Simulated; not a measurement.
# O2K2Ag2, a composed functional: a self-consistent calculation at fixed positions

Program: an electronic-structure code (development build), plane waves with its own PAW datasets. The cell is a known structure type with other elements put in, at an estimated volume. It was generated, and needn't be a real material.

## Input

Lengths are in Å, energies in eV and positions fractional. Keys for the starting density, mixing and convergence are left out.

```yaml
crystal:
  lattice:
    - [3.8726, 0.0, 0.0]
    - [0.0, 3.8726, 0.0]
    - [0.0, 0.0, 6.53964]
  atoms:
    - { symbol: O, position: [0.0, 0.0, 0.0] }
    - { symbol: O, position: [0.5, 0.5, 0.0] }
    - { symbol: K, position: [0.0, 0.5, 0.17] }
    - { symbol: K, position: [0.5, 0.0, 0.83] }
    - { symbol: Ag, position: [0.0, 0.5, 0.63] }
    - { symbol: Ag, position: [0.5, 0.0, 0.37] }
kpoints:
  mp_grid: { grid: [5, 5, 3], shift: [0.5, 0.5, 0.0] }
magnetization:
  spin_polarized: false
scf:
  occupations: { method: gaussian, width: 0.2284 }
  lower_state_search: "off"
hamiltonian:
  pseudopotentials: { kind: paw }
  xc: { exchange: pbe, correlation: pbe }
basis:
  ecutwfc: 420
```

## Result

- Free energy: -19383.4673 eV per cell, -3230.5779 eV per atom (its zero depends on the PAW datasets)
- Energy extrapolated to zero smearing: -19383.3922 eV per cell
- Valence electrons: 68
- k-points at the start of the run: 12
- Spin: not polarised

Electrons near each atom are the smooth valence density's integral over a sphere (radii in Å: O 0.95, K 1.40, Ag 1.40). The spheres may overlap, only waves up to 11 Å⁻¹ are summed, and the values aren't ionic charges.

| Atom | Electrons |
|---|---|
| O 1 | 5.48 |
| O 2 | 5.48 |
| K 3 | 8.35 |
| K 4 | 8.35 |
| Ag 5 | 17.83 |
| Ag 6 | 17.83 |

Long-wave Fourier components of the smooth valence density, as the integral over the cell of the density times exp(-iG·r), in electrons:

| h k l | d, Å | Re | Im |
|---|---|---|---|
| 0 0 1 | 6.540 | -4.57 | 0.00 |
| 0 1 1 | 3.332 | 0.00 | -9.85 |
| 0 1 -1 | 3.332 | 0.00 | 9.85 |
| 1 0 1 | 3.332 | 0.00 | 9.85 |
| 1 0 -1 | 3.332 | 0.00 | -9.85 |
| 0 0 2 | 3.270 | 1.99 | 0.00 |
| 1 1 0 | 2.738 | -24.5 | 0.00 |
| 1 -1 0 | 2.738 | -24.5 | 0.00 |
| 1 1 1 | 2.526 | 18.8 | 0.00 |
| 1 1 -1 | 2.526 | 18.8 | 0.00 |
| 1 -1 1 | 2.526 | 18.8 | 0.00 |
| 1 -1 -1 | 2.526 | 18.8 | 0.00 |
| 0 1 2 | 2.498 | 0.00 | 28.7 |
| 0 1 -2 | 2.498 | 0.00 | -28.7 |

This state isn't known to be the ground state.
